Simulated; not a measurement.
# Sb2Si12, LDA: a self-consistent calculation at fixed positions

Program: an electronic-structure code (development build), plane waves with its own PAW datasets. The cell is a known structure type with other elements put in, at an estimated volume. It was generated, and needn't be a real material.

## Input

Lengths are in Å, energies in eV and positions fractional. Keys for the starting density, mixing and convergence are left out.

```yaml
crystal:
  lattice:
    - [4.31867, 0.0, 0.0]
    - [2.159335, -4.998498, 0.0]
    - [0.0, 0.0, -11.535417]
  atoms:
    - { symbol: Sb, position: [0.27449, 0.45102, 0.75] }
    - { symbol: Sb, position: [0.72551, 0.54898, 0.25] }
    - { symbol: Si, position: [0.24696, 0.50608, 0.46261] }
    - { symbol: Si, position: [0.75304, 0.49392, 0.96261] }
    - { symbol: Si, position: [0.75304, 0.49392, 0.53739] }
    - { symbol: Si, position: [0.24696, 0.50608, 0.03739] }
    - { symbol: Si, position: [0.55896, 0.88208, 0.64682] }
    - { symbol: Si, position: [0.44104, 0.11792, 0.14682] }
    - { symbol: Si, position: [0.44104, 0.11792, 0.35318] }
    - { symbol: Si, position: [0.55896, 0.88208, 0.85318] }
    - { symbol: Si, position: [0.02354, 0.95292, 0.40181] }
    - { symbol: Si, position: [0.97646, 0.04708, 0.90181] }
    - { symbol: Si, position: [0.97646, 0.04708, 0.59819] }
    - { symbol: Si, position: [0.02354, 0.95292, 0.09819] }
kpoints:
  mp_grid: { grid: [5, 4, 2], shift: [0.5, 0.5, 0.5] }
magnetization:
  spin_polarized: false
scf:
  occupations: { method: fermi_dirac }
  lower_state_search: "off"
hamiltonian:
  pseudopotentials: { kind: paw }
  xc: lda
basis:
  ecutwfc: 420
```

## Result

- Free energy: -19971.3099 eV per cell, -1426.5221 eV per atom (its zero depends on the PAW datasets)
- Energy extrapolated to zero smearing: -19971.2076 eV per cell
- Valence electrons: 78
- k-points at the start of the run: 10
- Spin: not polarised

Electrons near each atom are the smooth valence density's integral over a sphere (radii in Å: Sb 1.40, Si 1.40). The spheres may overlap, only waves up to 11 Å⁻¹ are summed, and the values aren't ionic charges.

| Atom | Electrons |
|---|---|
| Sb 1 | 12.94 |
| Sb 2 | 12.94 |
| Si 3 | 3.67 |
| Si 4 | 3.67 |
| Si 5 | 3.67 |
| Si 6 | 3.67 |
| Si 7 | 3.59 |
| Si 8 | 3.59 |
| Si 9 | 3.59 |
| Si 10 | 3.59 |
| Si 11 | 3.59 |
| Si 12 | 3.59 |
| Si 13 | 3.59 |
| Si 14 | 3.59 |

Long-wave Fourier components of the smooth valence density, as its integral over the cell times exp(-iG·r), in electrons:

| h k l | d, Å | Re | Im |
|---|---|---|---|
| 0 0 2 | 5.768 | -14.4 | 0.00 |
| 0 1 0 | 4.998 | -15.9 | 0.00 |
| 0 1 1 | 4.586 | 3.64 | 0.00 |
| 0 1 -1 | 4.586 | -3.64 | 0.00 |
| 1 0 0 | 3.965 | -2.67 | 0.00 |
| 1 1 0 | 3.965 | -2.67 | 0.00 |
| 0 1 2 | 3.777 | 14.3 | 0.00 |
| 0 1 -2 | 3.777 | 14.3 | 0.00 |
| 1 0 1 | 3.749 | 16.1 | 0.00 |
| 1 0 -1 | 3.749 | -16.1 | 0.00 |
| 1 1 1 | 3.749 | -16.1 | 0.00 |
| 1 1 -1 | 3.749 | 16.1 | 0.00 |
| 1 0 2 | 3.267 | 6.26 | 0.00 |
| 1 0 -2 | 3.267 | 6.26 | 0.00 |

This state isn't known to be the ground state.
